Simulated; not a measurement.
# Au4P6, PBE: a self-consistent calculation at fixed positions

Program: an electronic-structure code (development build), plane waves with its own PAW datasets. The cell is a crystal's, with a point defect. It was generated, and needn't be a real material.

## Input

Lengths are in Å, energies in eV and positions fractional. Keys for the starting density, mixing and convergence are left out.

```yaml
crystal:
  lattice:
    - [5.976394, 0.002804, -0.012577]
    - [2.984745, -7.342654, -0.01487]
    - [1.512603, -0.004567, -4.519958]
  atoms:
    - { symbol: Au, position: [0.121478, 0.766756, 0.98889] }
    - { symbol: Au, position: [0.895303, 0.215816, 0.004609] }
    - { symbol: Au, position: [0.497138, 0.503631, 0.50237] }
    - { symbol: P, position: [0.008904, 0.505474, 0.493742] }
    - { symbol: P, position: [0.674953, 0.010358, 0.531591] }
    - { symbol: P, position: [0.316831, 0.998833, 0.492616] }
    - { symbol: P, position: [0.553571, 0.248095, 0.815776] }
    - { symbol: P, position: [0.230748, 0.235895, 0.165131] }
    - { symbol: Au, position: [0.446688, 0.754608, 0.1767] }
    - { symbol: P, position: [0.792319, 0.767226, 0.817449] }
kpoints:
  mp_grid: { grid: [4, 3, 4], shift: [0.0, 0.0, 0.5] }
magnetization:
  spin_polarized: false
scf:
  occupations: { method: fermi_dirac }
  lower_state_search: "off"
hamiltonian:
  pseudopotentials: { kind: paw }
  xc: pbe
basis:
  ecutwfc: 420
```

## Result

- Free energy: -57128.0264 eV per cell, -5712.8026 eV per atom (its zero depends on the PAW datasets)
- Energy extrapolated to zero smearing: -57127.9448 eV per cell
- Valence electrons: 106
- k-points at the start of the run: 24
- Spin: not polarised

Electrons near each atom are the smooth valence density's integral over a sphere (radii in Å: Au 1.40, P 1.39). The spheres may overlap, only waves up to 11 Å⁻¹ are summed, and the values aren't ionic charges.

| Atom | Electrons |
|---|---|
| Au 1 | 18.00 |
| Au 2 | 17.82 |
| Au 3 | 17.99 |
| P 4 | 4.14 |
| P 5 | 4.71 |
| P 6 | 4.65 |
| P 7 | 4.99 |
| P 8 | 4.77 |
| Au 9 | 18.39 |
| P 10 | 4.89 |

Long-wave Fourier components of the smooth valence density, as the integral over the cell of the density times exp(-iG·r), in electrons:

| h k l | d, Å | Re | Im |
|---|---|---|---|
| 0 1 0 | 7.344 | -6.37 | 13.8 |
| 1 0 0 | 5.287 | -8.29 | -6.02 |
| 1 1 0 | 5.281 | 33.5 | -11.1 |
| 0 0 1 | 4.517 | 16.7 | -9.29 |
| 1 1 1 | 4.088 | -5.21 | -7.49 |
| 1 0 1 | 4.086 | 19.7 | 7.38 |
| 0 1 1 | 3.851 | 25.2 | 4.86 |
| 0 1 -1 | 3.843 | 7.40 | 4.84 |
| 1 -1 0 | 3.707 | -6.08 | 12.1 |
| 1 2 0 | 3.701 | -13.5 | 2.50 |
| 0 2 0 | 3.672 | -25.5 | -3.06 |
| 1 2 1 | 3.213 | 9.76 | -9.27 |
| 1 -1 1 | 3.210 | -8.98 | 8.43 |
| 1 0 -1 | 3.019 | 30.6 | -10.8 |

This state isn't known to be the ground state.
